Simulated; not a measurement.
# Se8Pd4Ge2, a composed functional: a self-consistent calculation at fixed positions

Program: an electronic-structure code (development build), plane waves with its own PAW datasets. The cell is a known structure type with other elements put in, at an estimated volume. It was generated, and needn't be a real material.

## Input

Lengths are in Å, energies in eV and positions fractional. Keys for the starting density, mixing and convergence are left out.

```yaml
crystal:
  lattice:
    - [-9.68445444, 0.0, 0.0]
    - [0.0, -4.96417754, 3.48947306]
    - [0.0, 4.96417754, 3.48947306]
  atoms:
    - { symbol: Se, position: [0.4381, 0.1397, 0.5761] }
    - { symbol: Se, position: [0.5619, 0.5761, 0.1397] }
    - { symbol: Se, position: [0.0619, 0.1397, 0.5761] }
    - { symbol: Se, position: [0.9381, 0.5761, 0.1397] }
    - { symbol: Pd, position: [0.75, 0.3625, 0.7417] }
    - { symbol: Pd, position: [0.25, 0.7417, 0.3625] }
    - { symbol: Se, position: [0.75, 0.8363, 0.6957] }
    - { symbol: Se, position: [0.25, 0.6957, 0.8363] }
    - { symbol: Ge, position: [0.75, 0.7632, 0.3122] }
    - { symbol: Ge, position: [0.25, 0.3122, 0.7632] }
    - { symbol: Se, position: [0.75, 0.1121, 0.2645] }
    - { symbol: Se, position: [0.25, 0.2645, 0.1121] }
    - { symbol: Pd, position: [0.0, 0.0, 0.0] }
    - { symbol: Pd, position: [0.5, 0.0, 0.0] }
kpoints:
  mp_grid: { grid: [2, 3, 3], shift: [0.0, 0.0, 0.0] }
magnetization:
  spin_polarized: false
scf:
  occupations: { method: cold, width: 0.0651 }
  lower_state_search: "off"
hamiltonian:
  pseudopotentials: { kind: paw }
  xc: { exchange: rpw86, correlation: lda }
total_charge: 2
basis:
  ecutwfc: 420
```

## Result

- Free energy: -81345.0872 eV per cell, -5810.3634 eV per atom (its zero depends on the PAW datasets)
- Energy extrapolated to zero smearing: -81345.0925 eV per cell
- Valence electrons: 226
- k-points at the start of the run: 8
- Spin: not polarised

Electrons near each atom are the smooth valence density's integral over a sphere (radii in Å: Se 1.40, Pd 1.40, Ge 1.40). The spheres may overlap, only waves up to 11 Å⁻¹ are summed, and the values aren't ionic charges.

| Atom | Electrons |
|---|---|
| Se 1 | 14.92 |
| Se 2 | 14.92 |
| Se 3 | 14.92 |
| Se 4 | 14.92 |
| Pd 5 | 16.81 |
| Pd 6 | 16.81 |
| Se 7 | 14.92 |
| Se 8 | 14.92 |
| Ge 9 | 13.71 |
| Ge 10 | 13.71 |
| Se 11 | 14.95 |
| Se 12 | 14.95 |
| Pd 13 | 16.82 |
| Pd 14 | 16.82 |

Long-wave Fourier components of the smooth valence density, as its integral over the cell times exp(-iG·r), in electrons:

| h k l | d, Å | Re | Im |
|---|---|---|---|
| 0 0 1 | 5.710 | 21.7 | -1.85 |
| 0 1 0 | 5.710 | 21.7 | -1.85 |
| 0 1 -1 | 4.964 | -31.4 | 0.00 |
| 1 0 1 | 4.918 | 12.4 | -3.84 |
| 1 0 -1 | 4.918 | -12.4 | -3.84 |
| 1 1 0 | 4.918 | -12.4 | 3.84 |
| 1 -1 0 | 4.918 | 12.4 | 3.84 |
| 2 0 0 | 4.842 | -38.8 | 0.00 |
| 1 1 -1 | 4.418 | -6.45 | 0.00 |
| 1 -1 1 | 4.418 | 6.45 | 0.00 |
| 2 0 1 | 3.693 | 24.4 | -11.2 |
| 2 0 -1 | 3.693 | 24.4 | 11.2 |
| 2 1 0 | 3.693 | 24.4 | -11.2 |
| 2 -1 0 | 3.693 | 24.4 | 11.2 |

This state isn't known to be the ground state.
